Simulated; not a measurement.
# YbH2, PBE: a self-consistent calculation at fixed positions

Program: an electronic-structure code (development build), plane waves with its own PAW datasets. The cell is a known structure type with other elements put in, then strained and with its atoms displaced. It was generated, and needn't be a real material.

## Input

Lengths are in Å, energies in eV and positions fractional. Keys for the starting density, mixing and convergence are left out.

```yaml
crystal:
  lattice:
    - [-0.082074, 2.592775, 2.62255]
    - [2.509477, -0.011215, 2.551691]
    - [2.474033, 2.486472, 0.02423]
  atoms:
    - { symbol: Yb, position: [0.993144, 0.983621, 0.053838] }
    - { symbol: H, position: [0.240554, 0.299736, 0.272995] }
    - { symbol: H, position: [0.737254, 0.800844, 0.693759] }
kpoints:
  mp_grid: { grid: [6, 6, 6], shift: [0.5, 0.0, 0.0] }
magnetization:
  spin_polarized: false
scf:
  occupations: { method: fermi_dirac }
  lower_state_search: "off"
hamiltonian:
  pseudopotentials: { kind: paw }
  xc: pbe
basis:
  ecutwfc: 420
```

## Result

- Free energy: -13828.0401 eV per cell, -4609.3467 eV per atom (its zero depends on the PAW datasets)
- Energy extrapolated to zero smearing: -13827.9855 eV per cell
- Valence electrons: 26
- k-points at the start of the run: 108
- Spin: not polarised

Electrons near each atom are the smooth valence density's integral over a sphere (radii in Å: Yb 1.40, H 0.66). The spheres may overlap, only waves up to 11 Å⁻¹ are summed, and the values aren't ionic charges.

| Atom | Electrons |
|---|---|
| Yb 1 | 22.18 |
| H 2 | 0.71 |
| H 3 | 0.73 |

Long-wave Fourier components of the smooth valence density, as its integral over the cell times exp(-iG·r), in electrons:

| h k l | d, Å | Re | Im |
|---|---|---|---|
| 1 0 0 | 3.045 | 16.6 | 0.72 |
| 0 1 0 | 2.936 | 16.1 | 1.65 |
| 1 1 1 | 2.917 | 16.3 | -3.15 |
| 0 0 1 | 2.880 | 14.8 | -5.33 |
| 1 1 0 | 2.573 | 13.4 | 2.51 |
| 1 0 1 | 2.542 | 12.8 | -4.53 |
| 0 1 1 | 2.530 | 13.0 | -3.15 |
| 2 1 1 | 1.842 | 11.6 | -1.67 |
| 1 -1 0 | 1.836 | 11.6 | -0.32 |
| 1 0 -1 | 1.820 | 10.7 | 3.94 |
| 1 2 1 | 1.789 | 11.1 | -1.29 |
| 0 1 -1 | 1.776 | 10.1 | 4.08 |
| 1 1 2 | 1.754 | 9.47 | -5.16 |
| 2 1 0 | 1.578 | 8.51 | 1.62 |

This state isn't known to be the ground state.
